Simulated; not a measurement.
# Pt2Si2Yb, PBE: a self-consistent calculation at fixed positions

Program: an electronic-structure code (development build), plane waves with its own PAW datasets. The cell is a known structure type with other elements put in, then strained and with its atoms displaced. It was generated, and needn't be a real material.

## Input

Lengths are in Å, energies in eV and positions fractional. Keys for the starting density, mixing and convergence are left out.

```yaml
crystal:
  lattice:
    - [-0.09496, 4.08439, -0.057738]
    - [4.151016, -0.09496, 0.061466]
    - [1.953064, 2.065134, -5.038529]
  atoms:
    - { symbol: Pt, position: [0.762706, 0.249936, 0.462819] }
    - { symbol: Pt, position: [0.213136, 0.67105, 0.51833] }
    - { symbol: Si, position: [0.375886, 0.450269, 0.243707] }
    - { symbol: Si, position: [0.577776, 0.616733, 0.776155] }
    - { symbol: Yb, position: [0.013462, 0.020807, 0.987354] }
kpoints:
  mp_grid: { grid: [5, 5, 4], shift: [0.5, 0.0, 0.5] }
magnetization:
  spin_polarized: false
scf:
  occupations: { method: fermi_dirac }
  lower_state_search: "off"
hamiltonian:
  pseudopotentials: { kind: paw }
  xc: pbe
basis:
  ecutwfc: 420
```

## Result

- Free energy: -40115.6357 eV per cell, -8023.1271 eV per atom (its zero depends on the PAW datasets)
- Energy extrapolated to zero smearing: -40115.5543 eV per cell
- Valence electrons: 68
- k-points at the start of the run: 50
- Spin: not polarised

Electrons near each atom are the smooth valence density's integral over a sphere (radii in Å: Pt 1.40, Si 1.40, Yb 1.40). The spheres may overlap, only waves up to 11 Å⁻¹ are summed, and the values aren't ionic charges.

| Atom | Electrons |
|---|---|
| Pt 1 | 17.24 |
| Pt 2 | 17.47 |
| Si 3 | 4.65 |
| Si 4 | 3.74 |
| Yb 5 | 22.06 |

Long-wave Fourier components of the smooth valence density, as its integral over the cell times exp(-iG·r), in electrons:

| h k l | d, Å | Re | Im |
|---|---|---|---|
| 0 0 1 | 5.037 | -8.29 | -0.17 |
| 0 1 0 | 3.874 | 9.04 | -3.37 |
| 1 0 1 | 3.818 | 16.6 | -0.25 |
| 0 1 1 | 3.796 | 18.3 | 0.21 |
| 1 0 0 | 3.747 | 19.5 | -1.68 |
| 1 -1 0 | 2.977 | -2.86 | 5.28 |
| 1 1 1 | 2.844 | -1.20 | -9.99 |
| 0 1 -1 | 2.647 | 23.0 | -1.79 |
| 1 0 2 | 2.628 | 12.4 | 0.40 |
| 1 -1 1 | 2.609 | 33.1 | -0.12 |
| 0 1 2 | 2.574 | 17.4 | 0.78 |
| 1 0 -1 | 2.559 | 9.17 | -2.35 |
| 0 0 2 | 2.519 | 30.0 | 4.54 |
| 1 -1 -1 | 2.518 | 31.9 | -4.68 |

This state isn't known to be the ground state.
